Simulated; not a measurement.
# Ag2Sn2Dy2, PBE: a self-consistent calculation at fixed positions

Program: an electronic-structure code (development build), plane waves with its own PAW datasets. The cell matches entry 7209333 of the Crystallography Open Database, at 0.971 times its volume per atom.

## Input

Lengths are in Å, energies in eV and positions fractional. Keys for the starting density, mixing and convergence are left out.

```yaml
crystal:
  lattice:
    - [4.63653892, 0.0, 0.0]
    - [-2.31826946, 4.01536349, 0.0]
    - [0.0, 0.0, 7.27113855]
  atoms:
    - { symbol: Ag, position: [0.6667, 0.3333, 0.30797] }
    - { symbol: Ag, position: [0.3334, 0.6667, 0.80797] }
    - { symbol: Sn, position: [0.6667, 0.3333, 0.72] }
    - { symbol: Sn, position: [0.3334, 0.6667, 0.22] }
    - { symbol: Dy, position: [0.0, 0.0, 0.0] }
    - { symbol: Dy, position: [0.0, 0.0, 0.5] }
kpoints:
  mp_grid: { grid: [5, 5, 3], shift: [0.0, 0.0, 0.0] }
magnetization:
  spin_polarized: true
scf:
  occupations: { method: fermi_dirac }
hamiltonian:
  pseudopotentials: { kind: paw }
  xc: pbe
basis:
  ecutwfc: 420
```

## Result

- Free energy: -48443.5923 eV per cell, -8073.9320 eV per atom (its zero depends on the PAW datasets)
- Energy extrapolated to zero smearing: -48443.4187 eV per cell
- Valence electrons: 106
- k-points at the start of the run: 24
- Spin: collinear
- Total spin moment of the cell: about 9.6 μB

Electrons near each atom are the smooth valence density's integral over a sphere (radii in Å: Ag 1.40, Sn 1.40, Dy 1.40). The spheres may overlap, only waves up to 11 Å⁻¹ are summed, and the values aren't ionic charges. The spin moments are the program's own, from other spheres that don't overlap.

| Atom | Electrons | Spin moment, μB |
|---|---|---|
| Ag 1 | 18.24 | 0.01 |
| Ag 2 | 18.24 | 0.01 |
| Sn 3 | 12.45 | 0.00 |
| Sn 4 | 12.45 | 0.00 |
| Dy 5 | 17.82 | 4.69 |
| Dy 6 | 17.82 | 4.69 |

Long-wave Fourier components of the smooth valence density, as its integral over the cell times exp(-iG·r), in electrons:

| h k l | d, Å | Re | Im |
|---|---|---|---|
| 0 1 0 | 4.015 | 4.83 | 0.00 |
| 1 0 0 | 4.015 | 4.82 | 0.01 |
| 1 -1 0 | 4.015 | 4.82 | 0.01 |
| 0 0 2 | 3.636 | -10.5 | 12.0 |
| 0 1 1 | 3.515 | -6.85 | 11.7 |
| 0 1 -1 | 3.515 | 6.85 | 11.7 |
| 1 0 1 | 3.515 | 6.84 | -11.7 |
| 1 0 -1 | 3.515 | -6.85 | -11.7 |
| 1 -1 1 | 3.515 | -6.84 | 11.7 |
| 1 -1 -1 | 3.515 | 6.85 | 11.7 |
| 0 1 2 | 2.695 | 38.6 | -4.95 |
| 0 1 -2 | 2.695 | 38.6 | 4.95 |
| 1 0 2 | 2.695 | 38.7 | -4.96 |
| 1 0 -2 | 2.695 | 38.7 | 4.95 |

This state isn't known to be the ground state. An open f shell has many self-consistent states, and a run often ends in a higher one.
